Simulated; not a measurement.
# O2Pa2, PBE: a self-consistent calculation at fixed positions

Program: an electronic-structure code (development build), plane waves with its own PAW datasets. The cell is strained, with displaced atoms. It was generated, and needn't be a real material.

## Input

Lengths are in Å, energies in eV and positions fractional. Keys for the starting density, mixing and convergence are left out.

```yaml
crystal:
  lattice:
    - [-2.434705, 4.930663, 2.50413]
    - [2.414659, 0.023041, 2.438002]
    - [2.43403, 2.463159, 0.003669]
  atoms:
    - { symbol: O, position: [0.016228, 0.016072, 0.965707] }
    - { symbol: O, position: [0.492118, 0.471694, 0.992847] }
    - { symbol: Pa, position: [0.251957, 0.771487, 0.487153] }
    - { symbol: Pa, position: [0.763962, 0.241251, 0.488336] }
kpoints:
  mp_grid: { grid: [3, 6, 6], shift: [0.0, 0.5, 0.0] }
magnetization:
  spin_polarized: false
scf:
  occupations: { method: fermi_dirac, width: 0.0377 }
  lower_state_search: "off"
hamiltonian:
  pseudopotentials: { kind: paw }
  xc: pbe
basis:
  ecutwfc: 420
```

## Result

- Free energy: -28435.0771 eV per cell, -7108.7693 eV per atom (its zero depends on the PAW datasets)
- Energy extrapolated to zero smearing: -28435.0578 eV per cell
- Valence electrons: 38
- k-points at the start of the run: 54
- Spin: not polarised

Electrons near each atom are the smooth valence density's integral over a sphere (radii in Å: O 0.95, Pa 1.40). The spheres may overlap, only waves up to 11 Å⁻¹ are summed, and the values aren't ionic charges.

| Atom | Electrons |
|---|---|
| O 1 | 5.76 |
| O 2 | 5.73 |
| Pa 3 | 10.02 |
| Pa 4 | 9.95 |

Long-wave Fourier components of the smooth valence density, as the integral over the cell of the density times exp(-iG·r), in electrons:

| h k l | d, Å | Re | Im |
|---|---|---|---|
| 1 0 0 | 5.694 | 0.72 | -0.86 |
| 1 0 1 | 2.955 | -0.42 | 0.10 |
| 0 1 0 | 2.933 | 0.91 | -1.21 |
| 0 1 1 | 2.933 | -0.78 | -0.53 |
| 2 0 0 | 2.847 | -0.16 | 0.42 |
| 1 1 1 | 2.831 | -0.20 | 1.31 |
| 0 0 1 | 2.826 | -0.11 | 0.44 |
| 1 -1 0 | 2.796 | 0.14 | -0.46 |
| 2 0 1 | 2.458 | 13.6 | 0.44 |
| 1 1 0 | 2.452 | 13.4 | -0.46 |
| 1 -1 -1 | 2.429 | 13.2 | -1.95 |
| 2 1 1 | 2.265 | 0.24 | -1.45 |
| 1 0 -1 | 2.250 | -0.35 | -1.10 |
| 2 -1 0 | 2.229 | -0.82 | -0.02 |

This state isn't known to be the ground state.
